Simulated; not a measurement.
# Ag2InLa, r2SCAN: a self-consistent calculation at fixed positions

Program: an electronic-structure code (development build), plane waves with its own PAW datasets. The cell matches entry 1509645 of the Crystallography Open Database, at 0.962 times its volume per atom.

## Input

Lengths are in Å, energies in eV and positions fractional. Keys for the starting density, mixing and convergence are left out.

```yaml
crystal:
  lattice:
    - [0.0, 3.53152716, 3.53152716]
    - [3.53152716, 0.0, 3.53152716]
    - [3.53152716, 3.53152716, 0.0]
  atoms:
    - { symbol: Ag, position: [0.25, 0.25, 0.25] }
    - { symbol: Ag, position: [0.75, 0.75, 0.75] }
    - { symbol: In, position: [0.0, 0.0, 0.0] }
    - { symbol: La, position: [0.5, 0.5, 0.5] }
kpoints:
  mp_grid: { grid: [5, 5, 5], shift: [0.0, 0.0, 0.0] }
magnetization:
  spin_polarized: false
scf:
  occupations: { method: fermi_dirac }
  lower_state_search: "off"
hamiltonian:
  pseudopotentials: { kind: paw }
  xc: r2scan
basis:
  ecutwfc: 500
```

## Result

- Free energy: -27085.9316 eV per cell, -6771.4829 eV per atom (its zero depends on the PAW datasets)
- Energy extrapolated to zero smearing: -27085.9068 eV per cell
- Valence electrons: 62
- k-points at the start of the run: 10
- Spin: not polarised

Electrons near each atom are the smooth valence density's integral over a sphere (radii in Å: Ag 1.40, In 1.40, La 1.40). The spheres may overlap, only waves up to 11 Å⁻¹ are summed, and the values aren't ionic charges.

| Atom | Electrons |
|---|---|
| Ag 1 | 18.16 |
| Ag 2 | 18.16 |
| In 3 | 11.48 |
| La 4 | 8.27 |

Long-wave Fourier components of the smooth valence density, as its integral over the cell times exp(-iG·r), in electrons:

| h k l | d, Å | Re | Im |
|---|---|---|---|
| 0 0 1 | 4.078 | 3.41 | 0.00 |
| 0 1 0 | 4.078 | 3.41 | 0.00 |
| 1 0 0 | 4.078 | 3.41 | 0.00 |
| 1 1 1 | 4.078 | 3.41 | 0.00 |
| 0 1 1 | 3.531 | -14.4 | 0.00 |
| 1 0 1 | 3.531 | -14.4 | 0.00 |
| 1 1 0 | 3.531 | -14.4 | 0.00 |
| 0 1 -1 | 2.497 | 30.6 | 0.00 |
| 1 0 -1 | 2.497 | 30.6 | 0.00 |
| 1 1 2 | 2.497 | 30.6 | 0.00 |
| 1 2 1 | 2.497 | 30.6 | 0.00 |
| 1 -1 0 | 2.497 | 30.6 | 0.00 |
| 2 1 1 | 2.497 | 30.6 | 0.00 |
| 0 1 2 | 2.130 | 3.39 | 0.00 |

This state isn't known to be the ground state.
